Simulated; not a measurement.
# Rh2Ga2Pt4, BLYP: a self-consistent calculation at fixed positions

Program: an electronic-structure code (development build), plane waves with its own PAW datasets. The cell is a known structure type with other elements put in, at an estimated volume. It was generated, and needn't be a real material.

## Input

Lengths are in Å, energies in eV and positions fractional. Keys for the starting density, mixing and convergence are left out.

```yaml
crystal:
  lattice:
    - [0.0, 0.0, 5.571596]
    - [3.496031, -3.496031, 2.785798]
    - [3.496031, 3.496031, -2.785798]
  atoms:
    - { symbol: Rh, position: [0.25, 0.0, 0.0] }
    - { symbol: Rh, position: [0.75, 0.0, 0.0] }
    - { symbol: Ga, position: [0.75, 0.5, 0.5] }
    - { symbol: Ga, position: [0.25, 0.5, 0.5] }
    - { symbol: Pt, position: [0.657, 0.5, 0.814] }
    - { symbol: Pt, position: [0.157, 0.186, 0.5] }
    - { symbol: Pt, position: [0.343, 0.5, 0.186] }
    - { symbol: Pt, position: [0.843, 0.814, 0.5] }
kpoints:
  mp_grid: { grid: [4, 4, 4], shift: [0.0, 0.0, 0.0] }
magnetization:
  spin_polarized: false
scf:
  occupations: { method: fermi_dirac }
  lower_state_search: "off"
hamiltonian:
  pseudopotentials: { kind: paw }
  xc: blyp
basis:
  ecutwfc: 420
```

## Result

- Free energy: -70607.2085 eV per cell, -8825.9011 eV per atom (its zero depends on the PAW datasets)
- Energy extrapolated to zero smearing: -70607.0774 eV per cell
- Valence electrons: 132
- k-points at the start of the run: 13
- Spin: not polarised

Electrons near each atom are the smooth valence density's integral over a sphere (radii in Å: Rh 1.40, Ga 1.40, Pt 1.40). The spheres may overlap, only waves up to 11 Å⁻¹ are summed, and the values aren't ionic charges.

| Atom | Electrons |
|---|---|
| Rh 1 | 15.93 |
| Rh 2 | 15.93 |
| Ga 3 | 14.59 |
| Ga 4 | 14.59 |
| Pt 5 | 17.41 |
| Pt 6 | 17.41 |
| Pt 7 | 17.41 |
| Pt 8 | 17.41 |

Long-wave Fourier components of the smooth valence density, as its integral over the cell times exp(-iG·r), in electrons:

| h k l | d, Å | Re | Im |
|---|---|---|---|
| 0 0 1 | 4.944 | -12.0 | 0.00 |
| 0 1 0 | 4.944 | -12.0 | 0.00 |
| 0 1 1 | 3.496 | 24.6 | 0.00 |
| 0 1 -1 | 3.496 | 24.6 | 0.00 |
| 2 1 -1 | 2.786 | 3.06 | 0.00 |
| 1 0 1 | 2.727 | -30.4 | 0.00 |
| 1 1 1 | 2.727 | 30.4 | 0.00 |
| 1 -1 0 | 2.727 | 30.4 | 0.00 |
| 1 0 -2 | 2.727 | 30.4 | 0.00 |
| 1 1 -2 | 2.727 | -30.4 | 0.00 |
| 1 2 0 | 2.727 | -30.4 | 0.00 |
| 1 2 -1 | 2.727 | 30.4 | 0.00 |
| 1 -1 -1 | 2.727 | -30.4 | 0.00 |
| 0 0 2 | 2.472 | 39.1 | 0.00 |

This state isn't known to be the ground state.
